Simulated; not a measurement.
# Ti2N2Cl2, r2SCAN0: a self-consistent calculation at fixed positions

Program: an electronic-structure code (development build), plane waves with its own PAW datasets. The cell is a known structure type with other elements put in, at an estimated volume. It was generated, and needn't be a real material.

## Input

Lengths are in Å, energies in eV and positions fractional. Keys for the starting density, mixing and convergence are left out.

```yaml
crystal:
  lattice:
    - [3.762422, 0.0, 0.0]
    - [0.0, 3.208646, 0.0]
    - [0.0, 0.0, 7.982812]
  atoms:
    - { symbol: Ti, position: [0.0, 0.5, 0.08], spin: 1.0 }
    - { symbol: Ti, position: [0.5, 0.0, 0.92], spin: 1.0 }
    - { symbol: "N", position: [0.0, 0.0, 0.95], spin: 0.0 }
    - { symbol: "N", position: [0.5, 0.5, 0.05], spin: 0.0 }
    - { symbol: Cl, position: [0.0, 0.0, 0.33], spin: 0.0 }
    - { symbol: Cl, position: [0.5, 0.5, 0.67], spin: 0.0 }
kpoints:
  mp_grid: { grid: [3, 3, 1], shift: [0, 0, 0] }
magnetization:
  spin_polarized: true
scf:
  occupations: { method: fermi_dirac }
hamiltonian:
  pseudopotentials: { kind: paw }
  xc: r2scan0
basis:
  ecutwfc: 500
```

## Result

The hybrid ran on the mesh above. Its free energy and density were then corrected to a 5×6×3 mesh, by adding the change that an r2SCAN run showed between the two meshes.

- Free energy: -7951.7708 eV per cell, -1325.2951 eV per atom (its zero depends on the PAW datasets)
- Valence electrons: 48
- k-points at the start of the run: 4
- Spin: collinear, with every site's spin moment under 0.01 μB

Electrons near each atom are the smooth valence density's integral over a sphere (radii in Å: Ti 1.40, N 1.02, Cl 1.28). The spheres may overlap, only waves up to 11 Å⁻¹ are summed, and the values aren't ionic charges.

| Atom | Electrons |
|---|---|
| Ti 1 | 12.09 |
| Ti 2 | 12.09 |
| N 3 | 5.29 |
| N 4 | 5.29 |
| Cl 5 | 6.22 |
| Cl 6 | 6.22 |

Long-wave Fourier components of the smooth valence density, as its integral over the cell times exp(-iG·r), in electrons:

| h k l | d, Å | Re | Im |
|---|---|---|---|
| 0 0 1 | 7.983 | 21.9 | 0.00 |
| 0 0 2 | 3.991 | 10.8 | 0.00 |
| 1 0 1 | 3.403 | 0.00 | -12.3 |
| 1 0 -1 | 3.403 | 0.00 | 12.3 |
| 0 1 1 | 2.977 | 0.00 | 2.79 |
| 0 1 -1 | 2.977 | 0.00 | -2.79 |
| 1 0 2 | 2.738 | 0.00 | -2.40 |
| 1 0 -2 | 2.738 | 0.00 | 2.40 |
| 0 0 3 | 2.661 | 10.6 | 0.00 |
| 0 1 2 | 2.501 | 0.00 | 18.0 |
| 0 1 -2 | 2.501 | 0.00 | -18.0 |
| 1 1 0 | 2.441 | -1.25 | 0.00 |
| 1 -1 0 | 2.441 | -1.25 | 0.00 |
| 1 1 1 | 2.335 | -6.79 | 0.00 |

This state isn't known to be the ground state. A hybrid can settle in a wrong state on a partly filled d or f shell, so these values are doubtful.
